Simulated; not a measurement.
# Yb4Ge4Ir4, PBE: a self-consistent calculation at fixed positions

Program: an electronic-structure code (development build), plane waves with its own PAW datasets. The cell is strained, with displaced atoms. It was generated, and needn't be a real material.

## Input

Lengths are in Å, energies in eV and positions fractional. Keys for the starting density, mixing and convergence are left out.

```yaml
crystal:
  lattice:
    - [6.715017, 0.057762, 0.135988]
    - [0.036283, 4.340343, -0.019257]
    - [0.153428, -0.034588, 7.823692]
  atoms:
    - { symbol: Yb, position: [0.009716, 0.210454, 0.691838] }
    - { symbol: Yb, position: [0.525151, 0.779958, 0.169614] }
    - { symbol: Yb, position: [0.488323, 0.289425, 0.829618] }
    - { symbol: Yb, position: [0.981388, 0.765675, 0.279392] }
    - { symbol: Ge, position: [0.194628, 0.265731, 0.15613] }
    - { symbol: Ge, position: [0.345055, 0.799783, 0.647134] }
    - { symbol: Ge, position: [0.670125, 0.278128, 0.3903] }
    - { symbol: Ge, position: [0.80496, 0.76722, 0.898516] }
    - { symbol: Ir, position: [0.315801, 0.286284, 0.408484] }
    - { symbol: Ir, position: [0.153728, 0.800112, 0.948749] }
    - { symbol: Ir, position: [0.809048, 0.281744, 0.071947] }
    - { symbol: Ir, position: [0.638721, 0.73705, 0.588442] }
kpoints:
  mp_grid: { grid: [3, 4, 3], shift: [0.5, 0.0, 0.5] }
magnetization:
  spin_polarized: false
scf:
  occupations: { method: fermi_dirac }
  lower_state_search: "off"
hamiltonian:
  pseudopotentials: { kind: paw }
  xc: pbe
basis:
  ecutwfc: 420
```

## Result

- Free energy: -120106.0424 eV per cell, -10008.8369 eV per atom (its zero depends on the PAW datasets)
- Energy extrapolated to zero smearing: -120105.7596 eV per cell
- Valence electrons: 220
- k-points at the start of the run: 19
- Spin: not polarised

Electrons near each atom are the smooth valence density's integral over a sphere (radii in Å: Yb 1.40, Ge 1.40, Ir 1.40). The spheres may overlap, only waves up to 11 Å⁻¹ are summed, and the values aren't ionic charges.

| Atom | Electrons |
|---|---|
| Yb 1 | 22.08 |
| Yb 2 | 22.17 |
| Yb 3 | 22.17 |
| Yb 4 | 22.22 |
| Ge 5 | 13.56 |
| Ge 6 | 13.87 |
| Ge 7 | 13.26 |
| Ge 8 | 13.36 |
| Ir 9 | 16.18 |
| Ir 10 | 16.06 |
| Ir 11 | 16.10 |
| Ir 12 | 16.35 |

Long-wave Fourier components of the smooth valence density, as its integral over the cell times exp(-iG·r), in electrons:

| h k l | d, Å | Re | Im |
|---|---|---|---|
| 0 0 1 | 7.819 | 11.8 | -4.17 |
| 1 0 0 | 6.710 | -6.29 | 3.08 |
| 1 0 1 | 5.196 | 10.9 | -1.26 |
| 1 0 -1 | 4.994 | 4.95 | 9.21 |
| 0 1 0 | 4.340 | 4.66 | 0.29 |
| 0 0 2 | 3.909 | -25.7 | -7.34 |
| 0 1 -1 | 3.810 | -12.6 | 3.67 |
| 0 1 1 | 3.779 | 16.3 | 11.9 |
| 1 1 0 | 3.673 | 0.18 | -6.17 |
| 1 -1 0 | 3.616 | 18.4 | -3.86 |
| 1 0 2 | 3.438 | -10.4 | 5.87 |
| 2 0 0 | 3.355 | 21.6 | -5.88 |
| 1 1 1 | 3.342 | 17.3 | 19.3 |
| 1 0 -2 | 3.321 | -4.87 | 9.03 |

This state isn't known to be the ground state.
